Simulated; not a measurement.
# BaTe2Cu2, PBE: a self-consistent calculation at fixed positions

Program: an electronic-structure code (development build), plane waves with its own PAW datasets. The cell is a known structure type with other elements put in, then strained and with its atoms displaced. It was generated, and needn't be a real material.

## Input

Lengths are in Å, energies in eV and positions fractional. Keys for the starting density, mixing and convergence are left out.

```yaml
crystal:
  lattice:
    - [-0.050165, 4.208005, 0.166047]
    - [4.101177, -0.050165, 0.051456]
    - [1.941537, 1.807952, -6.978956]
  atoms:
    - { symbol: Ba, position: [0.007897, 0.915654, 0.029256] }
    - { symbol: Te, position: [0.387123, 0.359538, 0.257819] }
    - { symbol: Te, position: [0.589252, 0.718874, 0.694246] }
    - { symbol: Cu, position: [0.755371, 0.214128, 0.510375], spin: 1, spin_axis: [0.64807, -0.61982, -0.44253] }
    - { symbol: Cu, position: [0.201191, 0.807085, 0.504754], spin: 1, spin_axis: [0.28584, 0.85597, -0.43082] }
kpoints:
  mp_grid: { grid: [5, 5, 3], shift: [0.5, 0.0, 0.5] }
magnetization:
  noncollinear: true
  spin_orbit: false
scf:
  occupations: { method: fermi_dirac }
hamiltonian:
  pseudopotentials: { kind: paw }
  xc: pbe
basis:
  ecutwfc: 420
```

## Result

- Free energy: -33161.7148 eV per cell, -6632.3430 eV per atom (its zero depends on the PAW datasets)
- Energy extrapolated to zero smearing: -33161.7119 eV per cell
- Valence electrons: 80
- k-points at the start of the run: 38
- Spin: spinor wavefunctions, with every site's spin moment under 0.01 μB

Electrons near each atom are the smooth valence density's integral over a sphere (radii in Å: Ba 1.40, Te 1.40, Cu 1.40). The spheres may overlap, only waves up to 11 Å⁻¹ are summed, and the values aren't ionic charges.

| Atom | Electrons |
|---|---|
| Ba 1 | 7.40 |
| Te 2 | 14.29 |
| Te 3 | 14.53 |
| Cu 4 | 18.86 |
| Cu 5 | 18.74 |

Long-wave Fourier components of the smooth valence density, as the integral over the cell of the density times exp(-iG·r), in electrons:

| h k l | d, Å | Re | Im |
|---|---|---|---|
| 0 0 1 | 7.070 | -33.8 | -0.60 |
| 1 0 0 | 4.112 | -8.18 | -0.94 |
| 0 1 0 | 3.965 | 4.13 | 4.43 |
| 1 0 1 | 3.941 | -10.6 | -3.89 |
| 0 1 1 | 3.910 | -22.2 | 4.51 |
| 0 0 2 | 3.535 | 16.1 | -10.5 |
| 1 0 -1 | 3.264 | 14.3 | -1.45 |
| 0 1 -1 | 3.133 | 11.1 | -4.74 |
| 0 1 2 | 3.054 | 25.0 | 0.18 |
| 1 0 2 | 3.020 | 26.1 | 5.56 |
| 1 -1 0 | 2.971 | -7.02 | -1.84 |
| 1 1 1 | 2.896 | -7.23 | -0.11 |
| 1 -1 -1 | 2.775 | 32.3 | 6.01 |
| 1 1 0 | 2.750 | 27.0 | 3.84 |

This state isn't known to be the ground state.
